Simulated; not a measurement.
# Lu4N4, PBE: a self-consistent calculation at fixed positions

Program: an electronic-structure code (development build), plane waves with its own PAW datasets. The cell is strained, with displaced atoms. It was generated, and needn't be a real material.

## Input

Lengths are in Å, energies in eV and positions fractional. Keys for the starting density, mixing and convergence are left out.

```yaml
crystal:
  lattice:
    - [-4.870602, 0.033715, 0.049463]
    - [-0.049463, -0.081504, 4.762875]
    - [2.376854, 4.583507, 2.275203]
  atoms:
    - { symbol: Lu, position: [0.989502, 0.98538, 0.00072] }
    - { symbol: Lu, position: [0.516547, 0.443509, 0.039978] }
    - { symbol: Lu, position: [0.740267, 0.740611, 0.506516] }
    - { symbol: Lu, position: [0.267187, 0.237351, 0.536775] }
    - { symbol: "N", position: [0.730563, 0.250595, 0.467047] }
    - { symbol: "N", position: [0.24135, 0.762317, 0.462741] }
    - { symbol: "N", position: [0.994929, 0.49169, 0.988537] }
    - { symbol: "N", position: [0.510133, 0.972801, 0.019444] }
kpoints:
  mp_grid: { grid: [4, 4, 4], shift: [0.0, 0.0, 0.0] }
magnetization:
  spin_polarized: false
scf:
  occupations: { method: fermi_dirac }
  lower_state_search: "off"
hamiltonian:
  pseudopotentials: { kind: paw }
  xc: pbe
basis:
  ecutwfc: 420
```

## Result

- Free energy: -60478.5620 eV per cell, -7559.8202 eV per atom (its zero depends on the PAW datasets)
- Energy extrapolated to zero smearing: -60478.5573 eV per cell
- Valence electrons: 120
- k-points at the start of the run: 36
- Spin: not polarised

Electrons near each atom are the smooth valence density's integral over a sphere (radii in Å: Lu 1.40, N 1.02). The spheres may overlap, only waves up to 11 Å⁻¹ are summed, and the values aren't ionic charges.

| Atom | Electrons |
|---|---|
| Lu 1 | 23.19 |
| Lu 2 | 23.36 |
| Lu 3 | 23.20 |
| Lu 4 | 23.09 |
| N 5 | 4.99 |
| N 6 | 4.87 |
| N 7 | 4.86 |
| N 8 | 4.93 |

Long-wave Fourier components of the smooth valence density, as its integral over the cell times exp(-iG·r), in electrons:

| h k l | d, Å | Re | Im |
|---|---|---|---|
| 0 0 1 | 4.639 | 0.13 | -1.83 |
| 1 0 0 | 4.338 | -3.68 | 3.94 |
| 0 1 0 | 4.296 | 1.84 | -4.64 |
| 1 0 -1 | 4.286 | 0.16 | -2.08 |
| 0 1 1 | 4.176 | 3.24 | -0.97 |
| 1 1 0 | 3.440 | -0.63 | 5.47 |
| 1 -1 -1 | 3.369 | -0.33 | -5.70 |
| 1 1 -1 | 2.783 | 50.1 | 16.9 |
| 1 -1 0 | 2.772 | 50.7 | -10.7 |
| 1 1 1 | 2.744 | 51.8 | -2.58 |
| 1 -1 -2 | 2.682 | 51.3 | 8.58 |
| 0 1 -1 | 2.636 | -0.92 | -7.15 |
| 1 0 1 | 2.628 | 6.68 | 6.51 |
| 1 0 -2 | 2.593 | 4.06 | -4.84 |

This state isn't known to be the ground state.
